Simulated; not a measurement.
# O6Ca2Pt2, PBE0: a self-consistent calculation at fixed positions

Program: an electronic-structure code (development build), plane waves with its own PAW datasets. The cell is strained, with displaced atoms. It was generated, and needn't be a real material.

## Input

Lengths are in Å, energies in eV and positions fractional. Keys for the starting density, mixing and convergence are left out.

```yaml
crystal:
  lattice:
    - [3.07885, -0.005608, -0.012144]
    - [1.548325, -4.928069, 0.009424]
    - [0.028563, 0.022969, -7.333729]
  atoms:
    - { symbol: O, position: [0.901842, 0.168515, 0.747178] }
    - { symbol: O, position: [0.096186, 0.830124, 0.24914] }
    - { symbol: Ca, position: [0.255841, 0.49907, 0.747973] }
    - { symbol: Ca, position: [0.756196, 0.500218, 0.252703] }
    - { symbol: O, position: [0.611147, 0.753064, 0.95458] }
    - { symbol: O, position: [0.375191, 0.255119, 0.453161] }
    - { symbol: O, position: [0.363673, 0.253397, 0.042715] }
    - { symbol: O, position: [0.624782, 0.746674, 0.545203] }
    - { symbol: Pt, position: [0.013459, 0.001169, 0.999206] }
    - { symbol: Pt, position: [0.003974, 0.997742, 0.501663] }
kpoints:
  mp_grid: { grid: [4, 2, 2], shift: [0, 0, 0] }
magnetization:
  spin_polarized: false
scf:
  occupations: { method: fermi_dirac }
hamiltonian:
  pseudopotentials: { kind: paw }
  xc: pbe0
basis:
  ecutwfc: 420
```

## Result

The hybrid ran on the mesh above. Its free energy and density were then corrected to a 6×4×3 mesh, by adding the change that a PBE run showed between the two meshes.

- Free energy: -32085.0337 eV per cell, -3208.5034 eV per atom (its zero depends on the PAW datasets)
- Valence electrons: 92
- k-points at the start of the run: 12
- Spin: not polarised

Electrons near each atom are the smooth valence density's integral over a sphere (radii in Å: O 0.95, Ca 1.40, Pt 1.40). The spheres may overlap, only waves up to 11 Å⁻¹ are summed, and the values aren't ionic charges.

| Atom | Electrons |
|---|---|
| O 1 | 5.79 |
| O 2 | 5.78 |
| Ca 3 | 8.68 |
| Ca 4 | 8.68 |
| O 5 | 5.78 |
| O 6 | 5.75 |
| O 7 | 5.77 |
| O 8 | 5.77 |
| Pt 9 | 17.60 |
| Pt 10 | 17.55 |

Long-wave Fourier components of the smooth valence density, as the integral over the cell of the density times exp(-iG·r), in electrons:

| h k l | d, Å | Re | Im |
|---|---|---|---|
| 0 0 1 | 7.333 | -0.28 | 0.28 |
| 0 1 0 | 4.925 | 18.6 | 0.09 |
| 0 1 -1 | 4.101 | -2.95 | -0.54 |
| 0 1 1 | 4.077 | 3.81 | 0.10 |
| 0 0 2 | 3.667 | 18.4 | -0.08 |
| 0 1 -2 | 2.950 | 27.3 | 0.23 |
| 1 1 0 | 2.942 | 16.4 | -1.31 |
| 1 0 0 | 2.936 | 15.4 | -1.59 |
| 0 1 2 | 2.932 | 27.3 | -0.15 |
| 1 1 1 | 2.736 | -3.51 | -0.42 |
| 1 0 1 | 2.734 | 2.13 | -1.56 |
| 1 1 -1 | 2.725 | 3.07 | -1.69 |
| 1 0 -1 | 2.716 | -2.34 | -0.70 |
| 0 2 0 | 2.463 | 7.06 | 0.53 |

This state isn't known to be the ground state.
